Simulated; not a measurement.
# Rb2I2S2, PBE: a self-consistent calculation at fixed positions

Program: an electronic-structure code (development build), plane waves with its own PAW datasets. The cell is a known structure type with other elements put in, then strained and with its atoms displaced. It was generated, and needn't be a real material.

## Input

Lengths are in Å, energies in eV and positions fractional. Keys for the starting density, mixing and convergence are left out.

```yaml
crystal:
  lattice:
    - [3.533021, 4.303746, -0.003658]
    - [3.524476, -4.296758, -0.007382]
    - [0.010968, -0.003025, -6.940956]
  atoms:
    - { symbol: Rb, position: [0.36442, 0.623022, 0.757067] }
    - { symbol: Rb, position: [0.622363, 0.376075, 0.289273] }
    - { symbol: I, position: [0.998686, 0.006329, 0.97602] }
    - { symbol: I, position: [0.9852, 0.002895, 0.495146] }
    - { symbol: S, position: [0.804142, 0.188556, 0.763803] }
    - { symbol: S, position: [0.193843, 0.812802, 0.244488] }
kpoints:
  mp_grid: { grid: [4, 4, 3], shift: [0.0, 0.0, 0.5] }
magnetization:
  spin_polarized: false
scf:
  occupations: { method: fermi_dirac }
  lower_state_search: "off"
hamiltonian:
  pseudopotentials: { kind: paw }
  xc: pbe
basis:
  ecutwfc: 420
```

## Result

- Free energy: -23366.6490 eV per cell, -3894.4415 eV per atom (its zero depends on the PAW datasets)
- Energy extrapolated to zero smearing: -23366.6490 eV per cell
- Valence electrons: 64
- k-points at the start of the run: 26
- Spin: not polarised

Electrons near each atom are the smooth valence density's integral over a sphere (radii in Å: Rb 1.40, I 1.40, S 1.32). The spheres may overlap, only waves up to 11 Å⁻¹ are summed, and the values aren't ionic charges.

| Atom | Electrons |
|---|---|
| Rb 1 | 7.44 |
| Rb 2 | 7.44 |
| I 3 | 15.36 |
| I 4 | 15.20 |
| S 5 | 5.64 |
| S 6 | 5.41 |

Long-wave Fourier components of the smooth valence density, as its integral over the cell times exp(-iG·r), in electrons:

| h k l | d, Å | Re | Im |
|---|---|---|---|
| 0 0 1 | 6.941 | -1.02 | 1.94 |
| 1 0 0 | 5.461 | 22.4 | 1.02 |
| 0 1 0 | 5.450 | 22.4 | -0.82 |
| 1 -1 0 | 4.300 | 19.2 | 1.95 |
| 1 0 1 | 4.296 | 1.63 | -0.36 |
| 0 1 1 | 4.293 | 0.44 | 2.05 |
| 1 0 -1 | 4.288 | 0.26 | -3.79 |
| 0 1 -1 | 4.280 | 1.32 | -0.64 |
| 1 -1 -1 | 3.657 | 14.2 | -0.18 |
| 1 -1 1 | 3.654 | -15.0 | 1.81 |
| 1 1 0 | 3.529 | 39.1 | 0.94 |
| 0 0 2 | 3.470 | 6.12 | 7.20 |
| 1 1 1 | 3.150 | -1.13 | 0.29 |
| 1 1 -1 | 3.142 | -0.18 | -2.44 |

This state isn't known to be the ground state.
